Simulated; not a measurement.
# CaGe, r2SCAN: a self-consistent calculation at fixed positions

Program: an electronic-structure code (development build), plane waves with its own PAW datasets. The cell is a known structure type with other elements put in, at an estimated volume. It was generated, and needn't be a real material.

## Input

Lengths are in Å, energies in eV and positions fractional. Keys for the starting density, mixing and convergence are left out.

```yaml
crystal:
  lattice:
    - [0.0, 2.86411, 2.86411]
    - [2.86411, 0.0, 2.86411]
    - [2.86411, 2.86411, 0.0]
  atoms:
    - { symbol: Ca, position: [0.0, 0.0, 0.0] }
    - { symbol: Ge, position: [0.5, 0.5, 0.5] }
kpoints:
  mp_grid: { grid: [5, 5, 5], shift: [0.0, 0.0, 0.0] }
magnetization:
  spin_polarized: false
scf:
  occupations: { method: fermi_dirac }
  lower_state_search: "off"
hamiltonian:
  pseudopotentials: { kind: paw }
  xc: r2scan
basis:
  ecutwfc: 500
```

## Result

- Free energy: -6124.6071 eV per cell, -3062.3036 eV per atom (its zero depends on the PAW datasets)
- Energy extrapolated to zero smearing: -6124.5648 eV per cell
- Valence electrons: 24
- k-points at the start of the run: 10
- Spin: not polarised

Electrons near each atom are the smooth valence density's integral over a sphere (radii in Å: Ca 1.40, Ge 1.40). The spheres may overlap, only waves up to 11 Å⁻¹ are summed, and the values aren't ionic charges.

| Atom | Electrons |
|---|---|
| Ca 1 | 8.52 |
| Ge 2 | 12.91 |

Long-wave Fourier components of the smooth valence density, as the integral over the cell of the density times exp(-iG·r), in electrons:

| h k l | d, Å | Re | Im |
|---|---|---|---|
| 1 1 1 | 3.307 | -4.16 | 0.00 |
| 0 1 0 | 3.307 | -4.16 | 0.00 |
| 1 0 0 | 3.307 | -4.16 | 0.00 |
| 0 0 1 | 3.307 | -4.16 | 0.00 |
| 0 1 1 | 2.864 | 14.7 | 0.00 |
| 1 0 1 | 2.864 | 14.7 | 0.00 |
| 1 1 0 | 2.864 | 14.7 | 0.00 |
| 1 1 2 | 2.025 | 11.0 | 0.00 |
| 1 2 1 | 2.025 | 11.0 | 0.00 |
| 1 -1 0 | 2.025 | 11.0 | 0.00 |
| 2 1 1 | 2.025 | 11.0 | 0.00 |
| 0 1 -1 | 2.025 | 11.0 | 0.00 |
| 1 0 -1 | 2.025 | 11.0 | 0.00 |
| 0 1 2 | 1.727 | -3.61 | 0.00 |

This state isn't known to be the ground state.
